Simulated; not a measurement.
# Pb2SrIn2, r2SCAN: a self-consistent calculation at fixed positions

Program: an electronic-structure code (development build), plane waves with its own PAW datasets. The cell is a known structure type with other elements put in, at an estimated volume. It was generated, and needn't be a real material.

## Input

Lengths are in Å, energies in eV and positions fractional. Keys for the starting density, mixing and convergence are left out.

```yaml
crystal:
  lattice:
    - [0.0, 4.723548, 0.0]
    - [4.723548, 0.0, 0.0]
    - [2.361774, 2.361774, -5.925617]
  atoms:
    - { symbol: Pb, position: [0.378, 0.378, 0.244] }
    - { symbol: Pb, position: [0.622, 0.622, 0.756] }
    - { symbol: Sr, position: [0.0, 0.0, 0.0] }
    - { symbol: In, position: [0.75, 0.25, 0.5] }
    - { symbol: In, position: [0.25, 0.75, 0.5] }
kpoints:
  mp_grid: { grid: [4, 4, 3], shift: [0.0, 0.0, 0.0] }
magnetization:
  spin_polarized: false
scf:
  occupations: { method: fermi_dirac }
  lower_state_search: "off"
hamiltonian:
  pseudopotentials: { kind: paw }
  xc: r2scan
basis:
  ecutwfc: 500
```

## Result

- Free energy: -38620.3721 eV per cell, -7724.0744 eV per atom (its zero depends on the PAW datasets)
- Energy extrapolated to zero smearing: -38620.3365 eV per cell
- Valence electrons: 64
- k-points at the start of the run: 17
- Spin: not polarised

Electrons near each atom are the smooth valence density's integral over a sphere (radii in Å: Pb 1.40, Sr 1.40, In 1.40). The spheres may overlap, only waves up to 11 Å⁻¹ are summed, and the values aren't ionic charges.

| Atom | Electrons |
|---|---|
| Pb 1 | 12.33 |
| Pb 2 | 12.33 |
| Sr 3 | 8.00 |
| In 4 | 11.64 |
| In 5 | 11.64 |

Long-wave Fourier components of the smooth valence density, as its integral over the cell times exp(-iG·r), in electrons:

| h k l | d, Å | Re | Im |
|---|---|---|---|
| 0 0 1 | 5.926 | -13.5 | 0.00 |
| 0 1 0 | 4.388 | -8.22 | 0.00 |
| 0 1 1 | 4.388 | -8.23 | 0.00 |
| 1 0 0 | 4.388 | -8.22 | 0.00 |
| 1 0 1 | 4.388 | -8.23 | 0.00 |
| 1 1 1 | 3.340 | 5.27 | 0.00 |
| 1 -1 0 | 3.340 | 5.25 | 0.00 |
| 0 1 2 | 3.030 | 14.7 | 0.00 |
| 0 1 -1 | 3.030 | 14.7 | 0.00 |
| 1 0 2 | 3.030 | 14.7 | 0.00 |
| 1 0 -1 | 3.030 | 14.7 | 0.00 |
| 0 0 2 | 2.963 | 4.54 | 0.00 |
| 1 1 0 | 2.910 | 19.7 | 0.00 |
| 1 1 2 | 2.910 | 19.7 | 0.00 |

This state isn't known to be the ground state.
